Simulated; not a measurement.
# Os2Ti2O6, revPBE: a self-consistent calculation at fixed positions

Program: an electronic-structure code (development build), plane waves with its own PAW datasets. The cell is a known structure type with other elements put in, at an estimated volume. It was generated, and needn't be a real material.

## Input

Lengths are in Å, energies in eV and positions fractional. Keys for the starting density, mixing and convergence are left out.

```yaml
crystal:
  lattice:
    - [2.61248032, 4.52494466, 0.0]
    - [-2.61248032, 4.52494466, 0.0]
    - [-2.61248032, 1.50831151, 4.8211772]
  atoms:
    - { symbol: Os, position: [0.35537, 0.28926, 0.06611] }
    - { symbol: Os, position: [0.64463, 0.71074, 0.93389] }
    - { symbol: Ti, position: [0.1464, 0.7072, 0.4392] }
    - { symbol: Ti, position: [0.8536, 0.2928, 0.5608] }
    - { symbol: O, position: [0.56249, 0.21577, 0.73518] }
    - { symbol: O, position: [0.22174, 0.82731, 0.73518] }
    - { symbol: O, position: [0.95095, 0.48656, 0.73518] }
    - { symbol: O, position: [0.43751, 0.78423, 0.26482] }
    - { symbol: O, position: [0.77826, 0.17269, 0.26482] }
    - { symbol: O, position: [0.04905, 0.51344, 0.26482] }
kpoints:
  mp_grid: { grid: [4, 5, 4], shift: [0.0, 0.5, 0.0] }
magnetization:
  spin_polarized: false
scf:
  occupations: { method: methfessel_paxton, width: 0.053 }
  lower_state_search: "off"
hamiltonian:
  pseudopotentials: { kind: paw }
  xc: revpbe
basis:
  ecutwfc: 420
```

## Result

- Free energy: -31204.8097 eV per cell, -3120.4810 eV per atom (its zero depends on the PAW datasets)
- Energy extrapolated to zero smearing: -31204.8094 eV per cell
- Valence electrons: 92
- k-points at the start of the run: 42
- Spin: not polarised

Electrons near each atom are the smooth valence density's integral over a sphere (radii in Å: Os 1.40, Ti 1.40, O 0.95). The spheres may overlap, only waves up to 11 Å⁻¹ are summed, and the values aren't ionic charges.

| Atom | Electrons |
|---|---|
| Os 1 | 14.69 |
| Os 2 | 14.69 |
| Ti 3 | 11.67 |
| Ti 4 | 11.67 |
| O 5 | 5.72 |
| O 6 | 5.72 |
| O 7 | 5.72 |
| O 8 | 5.72 |
| O 9 | 5.72 |
| O 10 | 5.72 |

Long-wave Fourier components of the smooth valence density, as its integral over the cell times exp(-iG·r), in electrons:

| h k l | d, Å | Re | Im |
|---|---|---|---|
| 0 0 1 | 4.821 | 2.36 | 0.00 |
| 0 1 1 | 4.319 | -1.54 | 0.00 |
| 1 1 0 | 4.319 | -1.54 | 0.00 |
| 1 0 0 | 4.319 | -1.54 | 0.00 |
| 1 1 1 | 3.836 | -13.0 | 0.00 |
| 0 1 0 | 3.836 | -13.0 | 0.00 |
| 1 0 -1 | 3.836 | -13.0 | 0.00 |
| 0 1 2 | 2.825 | -24.4 | 0.00 |
| 1 0 1 | 2.825 | -24.4 | 0.00 |
| 1 1 -1 | 2.825 | -24.4 | 0.00 |
| 1 2 1 | 2.612 | 16.9 | 0.00 |
| 2 1 0 | 2.612 | 16.9 | 0.00 |
| 1 -1 -1 | 2.612 | 16.9 | 0.00 |
| 0 1 -1 | 2.437 | -0.12 | 0.00 |

This state isn't known to be the ground state.
